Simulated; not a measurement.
# Sr2Cd2, PBEsol: a self-consistent calculation at fixed positions

Program: an electronic-structure code (development build), plane waves with its own PAW datasets. The cell is strained, with displaced atoms. It was generated, and needn't be a real material.

## Input

Lengths are in Å, energies in eV and positions fractional. Keys for the starting density, mixing and convergence are left out.

```yaml
crystal:
  lattice:
    - [3.983484, -0.009154, -3.958456]
    - [-0.060731, 3.948143, -0.051577]
    - [4.028135, -0.112308, 4.003108]
  atoms:
    - { symbol: Sr, position: [0.068905, 0.604081, 0.531533] }
    - { symbol: Sr, position: [0.492646, 0.616249, 0.070592] }
    - { symbol: Cd, position: [0.057395, 0.036176, 0.950754] }
    - { symbol: Cd, position: [0.500169, 0.934414, 0.476337] }
kpoints:
  mp_grid: { grid: [3, 5, 3], shift: [0.5, 0.5, 0.5] }
magnetization:
  spin_polarized: false
scf:
  occupations: { method: fermi_dirac, width: 0.0159 }
  lower_state_search: "off"
hamiltonian:
  pseudopotentials: { kind: paw }
  xc: pbesol
basis:
  ecutwfc: 420
```

## Result

- Free energy: -23351.7032 eV per cell, -5837.9258 eV per atom (its zero depends on the PAW datasets)
- Energy extrapolated to zero smearing: -23351.7016 eV per cell
- Valence electrons: 60
- k-points at the start of the run: 23
- Spin: not polarised

Electrons near each atom are the smooth valence density's integral over a sphere (radii in Å: Sr 1.40, Cd 1.40). The spheres may overlap, only waves up to 11 Å⁻¹ are summed, and the values aren't ionic charges.

| Atom | Electrons |
|---|---|
| Sr 1 | 8.13 |
| Sr 2 | 8.16 |
| Cd 3 | 18.78 |
| Cd 4 | 18.88 |

Long-wave Fourier components of the smooth valence density, as its integral over the cell times exp(-iG·r), in electrons:

| h k l | d, Å | Re | Im |
|---|---|---|---|
| 0 0 1 | 5.676 | -1.25 | 0.99 |
| 1 0 0 | 5.616 | -1.83 | -9.79 |
| 1 0 1 | 4.004 | 20.8 | 7.51 |
| 1 0 -1 | 3.980 | 16.7 | -13.6 |
| 0 1 0 | 3.946 | 20.4 | 10.5 |
| 0 1 -1 | 3.302 | -1.82 | -11.8 |
| 1 -1 0 | 3.233 | -0.21 | 6.12 |
| 1 1 0 | 3.224 | 0.36 | -12.3 |
| 0 1 1 | 3.181 | 3.45 | -5.50 |
| 1 -1 1 | 2.854 | 33.7 | 0.38 |
| 1 1 -1 | 2.839 | 27.4 | -11.1 |
| 0 0 2 | 2.838 | 29.4 | 6.38 |
| 2 0 0 | 2.808 | 29.3 | -11.3 |
| 1 1 1 | 2.769 | 25.8 | -4.41 |

This state isn't known to be the ground state.
